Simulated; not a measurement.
# LiRhF6, r2SCAN +U: a self-consistent calculation at fixed positions

Program: an electronic-structure code (development build), plane waves with its own PAW datasets. The cell is strained, with displaced atoms. It was generated, and needn't be a real material.

## Input

Lengths are in Å, energies in eV and positions fractional. Keys for the starting density, mixing and convergence are left out.

```yaml
crystal:
  lattice:
    - [2.519454, 4.35878, 0.01082]
    - [-2.508899, 4.352686, 0.004909]
    - [0.001803, -2.895647, 4.520693]
  atoms:
    - { symbol: Li, position: [0.5343, 0.483878, 0.530201] }
    - { symbol: Rh, position: [0.990765, 0.035799, 0.030923] }
    - { symbol: F, position: [0.18606, 0.934346, 0.775508] }
    - { symbol: F, position: [0.603649, 0.226056, 0.726825] }
    - { symbol: F, position: [0.880732, 0.640091, 0.787615] }
    - { symbol: F, position: [0.768974, 0.093232, 0.24609] }
    - { symbol: F, position: [0.406381, 0.739963, 0.234395] }
    - { symbol: F, position: [0.100105, 0.334979, 0.242775] }
kpoints:
  mp_grid: { grid: [4, 4, 4], shift: [0.5, 0.0, 0.0] }
magnetization:
  spin_polarized: true
scf:
  occupations: { method: fermi_dirac }
hamiltonian:
  pseudopotentials: { kind: paw }
  xc: r2scan
  hubbard:
    projectors: all-electron-ortho-atomic
    sites: [{ species: Rh, l: d, u_eff: 3.4 }, { species: F, l: p, u_eff: 0.0 }]
    v: [{ species: [Rh, F], l: [d, p], v: 0.79, r_cut: 1.9 }]
basis:
  ecutwfc: 500
```

## Result

- Free energy: -11473.4523 eV per cell, -1434.1815 eV per atom (its zero depends on the PAW datasets)
- Energy extrapolated to zero smearing: -11473.4520 eV per cell
- Valence electrons: 62
- k-points at the start of the run: 32
- Spin: collinear
- Total spin moment of the cell: about 2.0 μB

Electrons near each atom are the smooth valence density's integral over a sphere (radii in Å: Li 1.40, Rh 1.40, F 0.96). The spheres may overlap, only waves up to 11 Å⁻¹ are summed, and the values aren't ionic charges. The spin moments are the program's own, from other spheres that don't overlap.

| Atom | Electrons | Spin moment, μB |
|---|---|---|
| Li 1 | 3.36 | 0.00 |
| Rh 2 | 18.10 | 0.83 |
| F 3 | 6.76 | 0.11 |
| F 4 | 6.68 | 0.04 |
| F 5 | 6.71 | 0.07 |
| F 6 | 6.78 | 0.09 |
| F 7 | 6.65 | 0.03 |
| F 8 | 6.97 | 0.25 |

Long-wave Fourier components of the smooth valence density, as the integral over the cell of the density times exp(-iG·r), in electrons:

| h k l | d, Å | Re | Im |
|---|---|---|---|
| 0 0 1 | 4.526 | 13.4 | -2.19 |
| 1 0 0 | 4.155 | 13.0 | 2.65 |
| 1 1 -1 | 4.143 | 14.1 | -0.74 |
| 0 1 0 | 4.143 | 14.5 | -4.31 |
| 1 1 0 | 3.672 | 16.9 | -2.81 |
| 0 1 -1 | 3.663 | 16.7 | 1.91 |
| 1 0 -1 | 3.662 | 18.1 | 0.68 |
| 1 0 1 | 2.683 | 9.82 | -1.58 |
| 0 1 1 | 2.676 | 7.15 | -1.01 |
| 1 1 -2 | 2.673 | 6.30 | 5.18 |
| 2 1 -1 | 2.517 | -6.37 | -3.03 |
| 1 -1 0 | 2.514 | 2.57 | 2.18 |
| 1 2 -1 | 2.512 | -5.17 | -4.55 |
| 1 1 1 | 2.308 | 1.92 | -4.23 |

This state isn't known to be the ground state.
